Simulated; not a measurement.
# PtK2Br6, r2SCAN with spin-orbit coupling: a self-consistent calculation at fixed positions

Program: an electronic-structure code (development build), plane waves with its own PAW datasets. The cell is strained, with displaced atoms. It was generated, and needn't be a real material. It carries a charge of +1 e.

## Input

Lengths are in Å, energies in eV and positions fractional. Keys for the starting density, mixing and convergence are left out.

```yaml
crystal:
  lattice:
    - [-0.148139, 5.066648, 5.157877]
    - [4.874026, 0.062514, 4.947224]
    - [5.084912, 5.066881, -0.148372]
  atoms:
    - { symbol: Pt, position: [0.983519, 0.998676, 0.016802] }
    - { symbol: K, position: [0.276031, 0.244913, 0.234334] }
    - { symbol: K, position: [0.747674, 0.764827, 0.746783] }
    - { symbol: Br, position: [0.776488, 0.245124, 0.216661] }
    - { symbol: Br, position: [0.236653, 0.744968, 0.254276] }
    - { symbol: Br, position: [0.244492, 0.760278, 0.765969] }
    - { symbol: Br, position: [0.777357, 0.243885, 0.756187] }
    - { symbol: Br, position: [0.241649, 0.233676, 0.769511] }
    - { symbol: Br, position: [0.764476, 0.752408, 0.239326] }
kpoints:
  mp_grid: { grid: [3, 3, 3], shift: [0.0, 0.0, 0.0] }
magnetization:
  noncollinear: true
  spin_orbit: true
scf:
  occupations: { method: gaussian, width: 0.0213 }
hamiltonian:
  pseudopotentials: { kind: paw_fr }
  xc: r2scan
total_charge: 1
basis:
  ecutwfc: 500
```

## Result

- Free energy: -32345.6530 eV per cell, -3593.9614 eV per atom (its zero depends on the PAW datasets)
- Energy extrapolated to zero smearing: -32345.6515 eV per cell
- Valence electrons: 77
- k-points at the start of the run: 14
- Spin: spinor wavefunctions, with every site's spin moment under 0.01 μB

Electrons near each atom are the smooth valence density's integral over a sphere (radii in Å: Pt 1.40, K 1.40, Br 1.40). The spheres may overlap, only waves up to 11 Å⁻¹ are summed, and the values aren't ionic charges.

| Atom | Electrons |
|---|---|
| Pt 1 | 17.25 |
| K 2 | 7.78 |
| K 3 | 7.78 |
| Br 4 | 6.24 |
| Br 5 | 6.05 |
| Br 6 | 6.03 |
| Br 7 | 6.13 |
| Br 8 | 6.01 |
| Br 9 | 6.12 |

Long-wave Fourier components of the smooth valence density, as the integral over the cell of the density times exp(-iG·r), in electrons:

| h k l | d, Å | Re | Im |
|---|---|---|---|
| 0 0 1 | 5.991 | 18.9 | -1.53 |
| 1 0 0 | 5.989 | 17.5 | 1.51 |
| 1 1 1 | 5.764 | 18.1 | 0.02 |
| 0 1 0 | 5.669 | 17.4 | 0.15 |
| 1 1 0 | 5.117 | 10.9 | 1.95 |
| 0 1 1 | 5.044 | 11.1 | -2.03 |
| 1 0 1 | 5.035 | 10.9 | 0.37 |
| 1 0 -1 | 3.726 | 16.4 | 1.84 |
| 2 1 1 | 3.612 | 16.4 | 0.08 |
| 1 1 2 | 3.587 | 16.5 | -0.94 |
| 0 1 -1 | 3.566 | 16.1 | -1.18 |
| 1 -1 0 | 3.540 | 16.1 | 1.17 |
| 1 2 1 | 3.472 | 16.0 | -0.70 |
| 2 1 0 | 3.146 | 13.3 | 1.92 |

This state isn't known to be the ground state.
